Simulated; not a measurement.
# Na2O2Ni, a composed functional: a self-consistent calculation at fixed positions

Program: an electronic-structure code (development build), plane waves with its own PAW datasets. The cell is a known structure type with other elements put in, at an estimated volume. It was generated, and needn't be a real material.

## Input

Lengths are in Å, energies in eV and positions fractional. Keys for the starting density, mixing and convergence are left out.

```yaml
crystal:
  lattice:
    - [0.0, 3.026541, 0.0]
    - [4.449084, 0.0, 0.0]
    - [2.224542, 1.513271, -4.651888]
  atoms:
    - { symbol: Na, position: [0.32, 0.32, 0.36] }
    - { symbol: Na, position: [0.68, 0.68, 0.64] }
    - { symbol: O, position: [0.36, 0.86, 0.28] }
    - { symbol: O, position: [0.64, 0.14, 0.72] }
    - { symbol: Ni, position: [0.0, 0.0, 0.0] }
kpoints:
  mp_grid: { grid: [4, 3, 3], shift: [0, 0, 0] }
magnetization:
  spin_polarized: false
scf:
  occupations: { method: fermi_dirac }
hamiltonian:
  pseudopotentials: { kind: paw }
  xc:
    exchange: hjs_pbesol
    correlation: pbesol
    exx: { coeff: 0.194, omega: 0.242 }
basis:
  ecutwfc: 420
```

## Result

The hybrid ran on the mesh above. Its free energy and density were then corrected to a 6×5×4 mesh, by adding the change that a PBEsol run showed between the two meshes.

- Free energy: -9893.4752 eV per cell, -1978.6950 eV per atom (its zero depends on the PAW datasets)
- Valence electrons: 48
- k-points at the start of the run: 14
- Spin: not polarised

Electrons near each atom are the smooth valence density's integral over a sphere (radii in Å: Na 1.40, O 0.95, Ni 1.38). The spheres may overlap, only waves up to 11 Å⁻¹ are summed, and the values aren't ionic charges.

| Atom | Electrons |
|---|---|
| Na 1 | 8.60 |
| Na 2 | 8.60 |
| O 3 | 5.65 |
| O 4 | 5.65 |
| Ni 5 | 17.84 |

Long-wave Fourier components of the smooth valence density, as its integral over the cell times exp(-iG·r), in electrons:

| h k l | d, Å | Re | Im |
|---|---|---|---|
| 0 0 1 | 4.652 | 3.78 | 0.00 |
| 0 1 0 | 4.014 | 15.5 | 0.00 |
| 0 1 1 | 4.014 | 15.5 | 0.00 |
| 1 0 0 | 2.878 | 2.06 | 0.00 |
| 1 0 1 | 2.878 | 2.06 | 0.00 |
| 0 1 2 | 2.544 | 17.4 | 0.00 |
| 0 1 -1 | 2.544 | 17.4 | 0.00 |
| 1 1 1 | 2.502 | 16.8 | 0.00 |
| 1 -1 0 | 2.502 | 16.8 | 0.00 |
| 0 0 2 | 2.326 | 2.88 | 0.00 |
| 0 2 1 | 2.224 | 29.3 | 0.00 |
| 1 1 0 | 2.204 | 5.37 | 0.00 |
| 1 1 2 | 2.204 | 5.37 | 0.00 |
| 1 -1 1 | 2.204 | 5.37 | 0.00 |

This state isn't known to be the ground state.
